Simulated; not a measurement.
# S4H8RuCl2, r2SCAN: a self-consistent calculation at fixed positions

Program: an electronic-structure code (development build), plane waves with its own PAW datasets. The cell is a known structure type with other elements put in, then strained and with its atoms displaced. It was generated, and needn't be a real material.

## Input

Lengths are in Å, energies in eV and positions fractional. Keys for the starting density, mixing and convergence are left out.

```yaml
crystal:
  lattice:
    - [4.920656, 4.383909, 0.024729]
    - [4.911777, -4.373844, 0.019545]
    - [1.221296, -0.001405, -4.517484]
  atoms:
    - { symbol: S, position: [0.244672, 0.856872, 0.614876] }
    - { symbol: S, position: [0.153052, 0.748764, 0.398891] }
    - { symbol: S, position: [0.745673, 0.155509, 0.402193] }
    - { symbol: S, position: [0.842341, 0.244667, 0.619975] }
    - { symbol: H, position: [0.324964, 0.989193, 0.476055] }
    - { symbol: H, position: [0.008905, 0.675659, 0.526065] }
    - { symbol: H, position: [0.670866, 0.004366, 0.518021] }
    - { symbol: H, position: [0.986539, 0.332015, 0.484945] }
    - { symbol: Ru, position: [0.991762, 0.000499, 0.994513] }
    - { symbol: Cl, position: [0.294875, 0.279248, 0.008683] }
    - { symbol: Cl, position: [0.708454, 0.720993, 0.007601] }
    - { symbol: H, position: [0.366187, 0.739486, 0.693161] }
    - { symbol: H, position: [0.271903, 0.628366, 0.31508] }
    - { symbol: H, position: [0.642671, 0.261092, 0.281651] }
    - { symbol: H, position: [0.729451, 0.36181, 0.724125] }
kpoints:
  mp_grid: { grid: [3, 3, 4], shift: [0.5, 0.0, 0.0] }
magnetization:
  spin_polarized: false
scf:
  occupations: { method: fermi_dirac }
  lower_state_search: "off"
hamiltonian:
  pseudopotentials: { kind: paw }
  xc: r2scan
basis:
  ecutwfc: 500
```

## Result

- Free energy: -11782.3727 eV per cell, -785.4915 eV per atom (its zero depends on the PAW datasets)
- Energy extrapolated to zero smearing: -11782.3451 eV per cell
- Valence electrons: 62
- k-points at the start of the run: 19
- Spin: not polarised

Electrons near each atom are the smooth valence density's integral over a sphere (radii in Å: S 1.32, H 0.66, Ru 1.40, Cl 1.28). The spheres may overlap, only waves up to 11 Å⁻¹ are summed, and the values aren't ionic charges.

| Atom | Electrons |
|---|---|
| S 1 | 7.36 |
| S 2 | 7.28 |
| S 3 | 7.47 |
| S 4 | 7.46 |
| H 5 | 1.07 |
| H 6 | 1.04 |
| H 7 | 1.01 |
| H 8 | 0.98 |
| Ru 9 | 15.21 |
| Cl 10 | 6.16 |
| Cl 11 | 6.17 |
| H 12 | 1.06 |
| H 13 | 1.04 |
| H 14 | 1.11 |
| H 15 | 1.05 |

Long-wave Fourier components of the smooth valence density, as its integral over the cell times exp(-iG·r), in electrons:

| h k l | d, Å | Re | Im |
|---|---|---|---|
| 1 0 0 | 6.447 | 16.1 | 0.93 |
| 0 1 0 | 6.433 | 17.6 | -0.30 |
| 1 1 0 | 4.752 | 18.4 | 0.89 |
| 0 0 1 | 4.523 | 6.86 | 0.70 |
| 1 -1 0 | 4.379 | 6.38 | 0.26 |
| 0 1 1 | 4.047 | 6.83 | 0.69 |
| 1 0 1 | 4.047 | 5.92 | 1.68 |
| 1 1 1 | 3.799 | 0.92 | 1.68 |
| 1 0 -1 | 3.434 | 5.38 | -0.10 |
| 0 1 -1 | 3.429 | 5.56 | -1.00 |
| 2 0 0 | 3.224 | -5.31 | 0.86 |
| 0 2 0 | 3.216 | -5.37 | -0.06 |
| 1 -1 -1 | 3.148 | 26.5 | 0.79 |
| 1 -1 1 | 3.144 | 26.6 | 0.22 |

This state isn't known to be the ground state.
